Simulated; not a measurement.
# K4C2Br2F12, PBE: a self-consistent calculation at fixed positions

Program: an electronic-structure code (development build), plane waves with its own PAW datasets. The cell is a slab in vacuum. It was generated, and needn't be a real material.

## Input

Lengths are in Å, energies in eV and positions fractional. Keys for the starting density, mixing and convergence are left out.

```yaml
crystal:
  lattice:
    - [5.718931, 0.0, 0.0]
    - [2.96306, 5.00818, 0.0]
    - [0.0, 0.0, 19.66846]
  atoms:
    - { symbol: K, position: [0.535241, 0.555143, 0.211827] }
    - { symbol: K, position: [0.862443, 0.872436, 0.431158] }
    - { symbol: K, position: [0.870391, 0.870293, 0.085832] }
    - { symbol: K, position: [0.169059, 0.227232, 0.330768] }
    - { symbol: C, position: [0.52897, 0.561537, 0.037798] }
    - { symbol: C, position: [0.838927, 0.890612, 0.267155] }
    - { symbol: Br, position: [0.2107, 0.191402, 0.146807] }
    - { symbol: Br, position: [0.530279, 0.543015, 0.380503] }
    - { symbol: F, position: [0.505204, 0.032213, 0.198217] }
    - { symbol: F, position: [0.814834, 0.440603, 0.43943] }
    - { symbol: F, position: [0.338097, 0.403057, 0.089493] }
    - { symbol: F, position: [0.685117, 0.707439, 0.331144] }
    - { symbol: F, position: [0.885583, 0.379164, 0.092156] }
    - { symbol: F, position: [0.212626, 0.733501, 0.332578] }
    - { symbol: F, position: [0.043824, 0.066104, 0.206679] }
    - { symbol: F, position: [0.371146, 0.394112, 0.440596] }
    - { symbol: F, position: [0.026342, 0.505779, 0.208401] }
    - { symbol: F, position: [0.328372, 0.894511, 0.435817] }
    - { symbol: F, position: [0.341451, 0.90613, 0.087231] }
    - { symbol: F, position: [0.669044, 0.255452, 0.325837] }
kpoints:
  mp_grid: { grid: [4, 4, 1], shift: [0.0, 0.0, 0.0] }
magnetization:
  spin_polarized: false
scf:
  occupations: { method: fermi_dirac }
  lower_state_search: "off"
hamiltonian:
  pseudopotentials: { kind: paw }
  xc: pbe
basis:
  ecutwfc: 420
```

## Result

- Free energy: -21897.2518 eV per cell, -1094.8626 eV per atom (its zero depends on the PAW datasets)
- Energy extrapolated to zero smearing: -21897.1163 eV per cell
- Valence electrons: 142
- k-points at the start of the run: 10
- Spin: not polarised

Electrons near each atom are the smooth valence density's integral over a sphere (radii in Å: K 1.40, C 1.06, Br 1.40, F 0.96). The spheres may overlap, only waves up to 11 Å⁻¹ are summed, and the values aren't ionic charges.

| Atom | Electrons |
|---|---|
| K 1 | 7.85 |
| K 2 | 7.85 |
| K 3 | 7.81 |
| K 4 | 7.85 |
| C 5 | 3.00 |
| C 6 | 3.05 |
| Br 7 | 7.44 |
| Br 8 | 7.53 |
| F 9 | 6.76 |
| F 10 | 6.72 |
| F 11 | 6.64 |
| F 12 | 6.72 |
| F 13 | 6.68 |
| F 14 | 6.73 |
| F 15 | 6.71 |
| F 16 | 6.68 |
| F 17 | 6.67 |
| F 18 | 6.66 |
| F 19 | 6.71 |
| F 20 | 6.75 |

Long-wave Fourier components of the smooth valence density, as its integral over the cell times exp(-iG·r), in electrons:

| h k l | d, Å | Re | Im |
|---|---|---|---|
| 0 0 1 | 19.669 | -5.94 | -96.7 |
| 0 0 2 | 9.834 | -8.68 | 3.50 |
| 0 0 3 | 6.556 | -3.48 | -38.0 |
| 1 1 0 | 5.010 | 1.61 | -10.6 |
| 0 1 0 | 5.008 | -6.76 | 1.16 |
| 1 0 0 | 4.922 | -3.96 | -3.27 |
| 0 0 4 | 4.917 | -19.5 | 4.30 |
| 1 1 1 | 4.855 | -13.7 | -0.66 |
| 1 1 -1 | 4.855 | 2.00 | -2.38 |
| 0 1 1 | 4.853 | 2.74 | -2.36 |
| 0 1 -1 | 4.853 | 4.47 | -7.17 |
| 1 0 1 | 4.775 | 1.35 | -3.85 |
| 1 0 -1 | 4.775 | 5.68 | -5.56 |
| 1 1 2 | 4.464 | 2.48 | 12.5 |

This state isn't known to be the ground state.
